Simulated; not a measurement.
# O6Se2Ag6N2, PBE: a self-consistent calculation at fixed positions

Program: an electronic-structure code (development build), plane waves with its own PAW datasets. The cell is strained, with displaced atoms. It was generated, and needn't be a real material.

## Input

Lengths are in Å, energies in eV and positions fractional. Keys for the starting density, mixing and convergence are left out.

```yaml
crystal:
  lattice:
    - [4.161363, 2.409311, 3.847005]
    - [-4.045402, 2.395564, 3.726432]
    - [0.046076, -4.99521, 3.909374]
  atoms:
    - { symbol: O, position: [0.191626, 0.14257, 0.844353] }
    - { symbol: O, position: [0.862603, 0.190989, 0.13652] }
    - { symbol: O, position: [0.14897, 0.85262, 0.192493] }
    - { symbol: O, position: [0.340242, 0.631576, 0.696] }
    - { symbol: O, position: [0.641665, 0.691828, 0.353847] }
    - { symbol: O, position: [0.677521, 0.339124, 0.639369] }
    - { symbol: Se, position: [0.002407, 0.997522, 0.995766] }
    - { symbol: Se, position: [0.506064, 0.503149, 0.501668] }
    - { symbol: Ag, position: [0.98304, 0.838661, 0.523404] }
    - { symbol: Ag, position: [0.519099, 0.985692, 0.836903] }
    - { symbol: Ag, position: [0.842251, 0.508281, 0.974341] }
    - { symbol: Ag, position: [0.007063, 0.340119, 0.468087] }
    - { symbol: Ag, position: [0.341735, 0.476475, 0.017029] }
    - { symbol: Ag, position: [0.492723, 0.014012, 0.330886] }
    - { symbol: "N", position: [0.844266, 0.852076, 0.843859] }
    - { symbol: "N", position: [0.337761, 0.352577, 0.358423] }
kpoints:
  mp_grid: { grid: [3, 3, 3], shift: [0.5, 0.5, 0.5] }
magnetization:
  spin_polarized: false
scf:
  occupations: { method: fermi_dirac, width: 0.0116 }
  lower_state_search: "off"
hamiltonian:
  pseudopotentials: { kind: paw }
  xc: pbe
basis:
  ecutwfc: 420
```

## Result

- Free energy: -60638.5882 eV per cell, -3789.9118 eV per atom (its zero depends on the PAW datasets)
- Energy extrapolated to zero smearing: -60638.5882 eV per cell
- Valence electrons: 192
- k-points at the start of the run: 14
- Spin: not polarised

Electrons near each atom are the smooth valence density's integral over a sphere (radii in Å: O 0.95, Se 1.40, Ag 1.40, N 1.02). The spheres may overlap, only waves up to 11 Å⁻¹ are summed, and the values aren't ionic charges.

| Atom | Electrons |
|---|---|
| O 1 | 5.71 |
| O 2 | 5.80 |
| O 3 | 5.66 |
| O 4 | 5.71 |
| O 5 | 5.78 |
| O 6 | 5.78 |
| Se 7 | 17.41 |
| Se 8 | 17.62 |
| Ag 9 | 18.00 |
| Ag 10 | 18.08 |
| Ag 11 | 18.06 |
| Ag 12 | 18.04 |
| Ag 13 | 17.97 |
| Ag 14 | 18.09 |
| N 15 | 4.99 |
| N 16 | 4.93 |

Long-wave Fourier components of the smooth valence density, as its integral over the cell times exp(-iG·r), in electrons:

| h k l | d, Å | Re | Im |
|---|---|---|---|
| 0 0 1 | 6.312 | 0.35 | 0.77 |
| 1 0 0 | 6.116 | 0.20 | 1.59 |
| 0 1 0 | 5.966 | 0.05 | -1.51 |
| 1 0 1 | 4.571 | 1.20 | -1.85 |
| 0 1 1 | 4.464 | 1.35 | -1.38 |
| 1 1 0 | 4.462 | 2.00 | 0.76 |
| 1 0 -1 | 4.233 | 10.7 | -1.80 |
| 0 1 -1 | 4.218 | 12.0 | -2.00 |
| 1 -1 0 | 4.102 | 9.28 | 0.81 |
| 1 1 1 | 3.825 | -3.30 | 1.23 |
| 1 1 -1 | 3.486 | 1.86 | -1.55 |
| 1 -1 1 | 3.459 | 2.87 | 1.80 |
| 1 -1 -1 | 3.420 | -3.27 | -1.48 |
| 0 0 2 | 3.156 | 45.2 | 26.0 |

This state isn't known to be the ground state.
